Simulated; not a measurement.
# SrY2Bi2, r2SCAN: a self-consistent calculation at fixed positions

Program: an electronic-structure code (development build), plane waves with its own PAW datasets. The cell is a known structure type with other elements put in, then strained and with its atoms displaced. It was generated, and needn't be a real material.

## Input

Lengths are in Å, energies in eV and positions fractional. Keys for the starting density, mixing and convergence are left out.

```yaml
crystal:
  lattice:
    - [2.459102, 4.237681, -0.015103]
    - [-2.436365, 4.224554, -0.036288]
    - [0.03519, -0.049285, 8.043993]
  atoms:
    - { symbol: Sr, position: [0.015936, 0.955875, 0.02178] }
    - { symbol: "Y", position: [0.387051, 0.235027, 0.610712] }
    - { symbol: "Y", position: [0.707404, 0.627309, 0.367148] }
    - { symbol: Bi, position: [0.258226, 0.361102, 0.205669] }
    - { symbol: Bi, position: [0.651956, 0.633226, 0.684027] }
kpoints:
  mp_grid: { grid: [4, 4, 3], shift: [0.0, 0.5, 0.5] }
magnetization:
  spin_polarized: false
scf:
  occupations: { method: gaussian, width: 0.0165 }
  lower_state_search: "off"
hamiltonian:
  pseudopotentials: { kind: paw }
  xc: r2scan
basis:
  ecutwfc: 500
```

## Result

- Free energy: -36097.2133 eV per cell, -7219.4427 eV per atom (its zero depends on the PAW datasets)
- Energy extrapolated to zero smearing: -36097.2129 eV per cell
- Valence electrons: 62
- k-points at the start of the run: 24
- Spin: not polarised

Electrons near each atom are the smooth valence density's integral over a sphere (radii in Å: Sr 1.40, Y 1.40, Bi 1.40). The spheres may overlap, only waves up to 11 Å⁻¹ are summed, and the values aren't ionic charges.

| Atom | Electrons |
|---|---|
| Sr 1 | 8.05 |
| Y 2 | 9.04 |
| Y 3 | 9.13 |
| Bi 4 | 13.21 |
| Bi 5 | 13.36 |

Long-wave Fourier components of the smooth valence density, as its integral over the cell times exp(-iG·r), in electrons:

| h k l | d, Å | Re | Im |
|---|---|---|---|
| 0 0 1 | 8.043 | -7.11 | -2.86 |
| 1 0 0 | 4.247 | -7.74 | -0.25 |
| 1 1 0 | 4.231 | -12.7 | -3.25 |
| 0 1 0 | 4.227 | -12.2 | -0.47 |
| 0 0 2 | 4.022 | -9.20 | -14.7 |
| 1 1 -1 | 3.763 | 1.98 | 3.40 |
| 0 1 -1 | 3.763 | 15.1 | -4.69 |
| 1 0 1 | 3.758 | 3.23 | -15.0 |
| 1 0 -1 | 3.754 | 22.2 | -0.05 |
| 1 1 1 | 3.726 | 18.5 | 10.5 |
| 0 1 1 | 3.721 | 2.74 | 1.39 |
| 0 1 -2 | 2.934 | 19.6 | -0.23 |
| 1 1 -2 | 2.933 | 4.51 | -1.65 |
| 1 0 2 | 2.922 | -0.69 | 5.65 |

This state isn't known to be the ground state.
